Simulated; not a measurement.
# La4Te4Mo4Ir4, r2SCAN: a self-consistent calculation at fixed positions

Program: an electronic-structure code (development build), plane waves with its own PAW datasets. The cell is a known structure type with other elements put in, at an estimated volume. It was generated, and needn't be a real material.

## Input

Lengths are in Å, energies in eV and positions fractional. Keys for the starting density, mixing and convergence are left out.

```yaml
crystal:
  lattice:
    - [6.435378, 0.0, 0.0]
    - [0.0, 7.697289, 0.0]
    - [-0.650513, 0.0, 7.368729]
  atoms:
    - { symbol: La, position: [0.35383, 0.03108, 0.22166] }
    - { symbol: La, position: [0.64617, 0.53108, 0.27834] }
    - { symbol: La, position: [0.64617, 0.96892, 0.77834] }
    - { symbol: La, position: [0.35383, 0.46892, 0.72166] }
    - { symbol: Te, position: [0.12498, 0.39784, 0.27801] }
    - { symbol: Te, position: [0.87502, 0.89784, 0.22199] }
    - { symbol: Te, position: [0.87502, 0.60216, 0.72199] }
    - { symbol: Te, position: [0.12498, 0.10216, 0.77801] }
    - { symbol: Mo, position: [0.06688, 0.66396, 0.04289] }
    - { symbol: Mo, position: [0.93312, 0.16396, 0.45711] }
    - { symbol: Mo, position: [0.93312, 0.33604, 0.95711] }
    - { symbol: Mo, position: [0.06688, 0.83604, 0.54289] }
    - { symbol: Ir, position: [0.59187, 0.27128, 0.00154] }
    - { symbol: Ir, position: [0.40813, 0.77128, 0.49846] }
    - { symbol: Ir, position: [0.40813, 0.72872, 0.99846] }
    - { symbol: Ir, position: [0.59187, 0.22872, 0.50154] }
kpoints:
  mp_grid: { grid: [3, 3, 3], shift: [0.0, 0.0, 0.5] }
magnetization:
  spin_polarized: false
scf:
  occupations: { method: methfessel_paxton, width: 0.0288 }
  lower_state_search: "off"
hamiltonian:
  pseudopotentials: { kind: paw }
  xc: r2scan
basis:
  ecutwfc: 500
```

## Result

- Free energy: -120703.8457 eV per cell, -7543.9904 eV per atom (its zero depends on the PAW datasets)
- Energy extrapolated to zero smearing: -120703.8456 eV per cell
- Valence electrons: 232
- k-points at the start of the run: 10
- Spin: not polarised

Electrons near each atom are the smooth valence density's integral over a sphere (radii in Å: La 1.40, Te 1.40, Mo 1.40, Ir 1.40). The spheres may overlap, only waves up to 11 Å⁻¹ are summed, and the values aren't ionic charges.

| Atom | Electrons |
|---|---|
| La 1 | 8.37 |
| La 2 | 8.37 |
| La 3 | 8.37 |
| La 4 | 8.37 |
| Te 5 | 14.39 |
| Te 6 | 14.39 |
| Te 7 | 14.39 |
| Te 8 | 14.39 |
| Mo 9 | 12.97 |
| Mo 10 | 12.97 |
| Mo 11 | 12.97 |
| Mo 12 | 12.97 |
| Ir 13 | 16.25 |
| Ir 14 | 16.25 |
| Ir 15 | 16.25 |
| Ir 16 | 16.25 |

Long-wave Fourier components of the smooth valence density, as its integral over the cell times exp(-iG·r), in electrons:

| h k l | d, Å | Re | Im |
|---|---|---|---|
| 1 0 0 | 6.410 | 12.5 | 0.00 |
| 0 1 1 | 5.323 | -17.6 | 0.00 |
| 0 1 -1 | 5.323 | -17.6 | 0.00 |
| 1 1 0 | 4.926 | 19.5 | 0.00 |
| 1 -1 0 | 4.926 | -19.5 | 0.00 |
| 1 1 -1 | 4.229 | -20.0 | 0.00 |
| 1 -1 -1 | 4.229 | -20.0 | 0.00 |
| 1 1 1 | 3.973 | -0.47 | 0.00 |
| 1 -1 1 | 3.973 | -0.47 | 0.00 |
| 0 2 0 | 3.849 | -31.2 | 0.00 |
| 0 0 2 | 3.684 | 17.8 | 0.00 |
| 0 2 1 | 3.411 | 24.0 | 0.00 |
| 0 2 -1 | 3.411 | -24.0 | 0.00 |
| 0 1 2 | 3.323 | 21.4 | 0.00 |

This state isn't known to be the ground state.
